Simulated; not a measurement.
# CrF3, PBE +U: a self-consistent calculation at fixed positions

Program: an electronic-structure code (development build), plane waves with its own PAW datasets. The cell is a known structure type with other elements put in, at an estimated volume. It was generated, and needn't be a real material.

## Input

Lengths are in Å, energies in eV and positions fractional. Keys for the starting density, mixing and convergence are left out.

```yaml
crystal:
  lattice:
    - [3.87436797, 0.0, 0.0]
    - [0.0, 3.87436797, 0.0]
    - [0.0, 0.0, 3.87436797]
  atoms:
    - { symbol: Cr, position: [0.0, 0.0, 0.0], spin: 3.0 }
    - { symbol: F, position: [0.5, 0.0, 0.0] }
    - { symbol: F, position: [0.0, 0.5, 0.0] }
    - { symbol: F, position: [0.0, 0.0, 0.5] }
kpoints:
  mp_grid: { grid: [5, 5, 5], shift: [0.5, 0.5, 0.5] }
magnetization:
  spin_polarized: true
scf:
  occupations: { method: gaussian, width: 0.0118 }
hamiltonian:
  pseudopotentials: { kind: paw }
  xc: pbe
  hubbard:
    projectors: all-electron-ortho-atomic
    sites: [{ species: Cr, l: d, u_eff: 5.42 }]
basis:
  ecutwfc: 420
```

## Result

- Free energy: -5802.3036 eV per cell, -1450.5759 eV per atom (its zero depends on the PAW datasets)
- Energy extrapolated to zero smearing: -5802.3036 eV per cell
- Valence electrons: 35
- k-points at the start of the run: 10
- Spin: collinear
- Total spin moment of the cell: about 3.0 μB

Electrons near each atom are the smooth valence density's integral over a sphere (radii in Å: Cr 1.40, F 0.96). The spheres may overlap, only waves up to 11 Å⁻¹ are summed, and the values aren't ionic charges. The spin moments are the program's own, from other spheres that don't overlap.

| Atom | Electrons | Spin moment, μB |
|---|---|---|
| Cr 1 | 13.82 | 2.44 |
| F 2 | 6.76 | 0.01 |
| F 3 | 6.76 | 0.01 |
| F 4 | 6.76 | 0.01 |

Eigenvalues of the Hubbard occupation matrices (spin up; spin down):

- Cr 1 3d: 0.22 0.22 0.97 0.97 0.97; 0.07 0.07 0.07 0.17 0.17

Long-wave Fourier components of the smooth valence density, as the integral over the cell of the density times exp(-iG·r), in electrons:

| h k l | d, Å | Re | Im |
|---|---|---|---|
| 0 0 1 | 3.874 | 16.4 | 0.00 |
| 0 1 0 | 3.874 | 16.4 | 0.00 |
| 1 0 0 | 3.874 | 16.4 | 0.00 |
| 0 1 1 | 2.740 | 3.36 | 0.00 |
| 0 1 -1 | 2.740 | 3.36 | 0.00 |
| 1 0 1 | 2.740 | 3.36 | 0.00 |
| 1 0 -1 | 2.740 | 3.36 | 0.00 |
| 1 1 0 | 2.740 | 3.36 | 0.00 |
| 1 -1 0 | 2.740 | 3.36 | 0.00 |
| 1 1 1 | 2.237 | -6.03 | 0.00 |
| 1 1 -1 | 2.237 | -6.03 | 0.00 |
| 1 -1 1 | 2.237 | -6.03 | 0.00 |
| 1 -1 -1 | 2.237 | -6.03 | 0.00 |
| 0 0 2 | 1.937 | 17.9 | 0.00 |

This state isn't known to be the ground state.
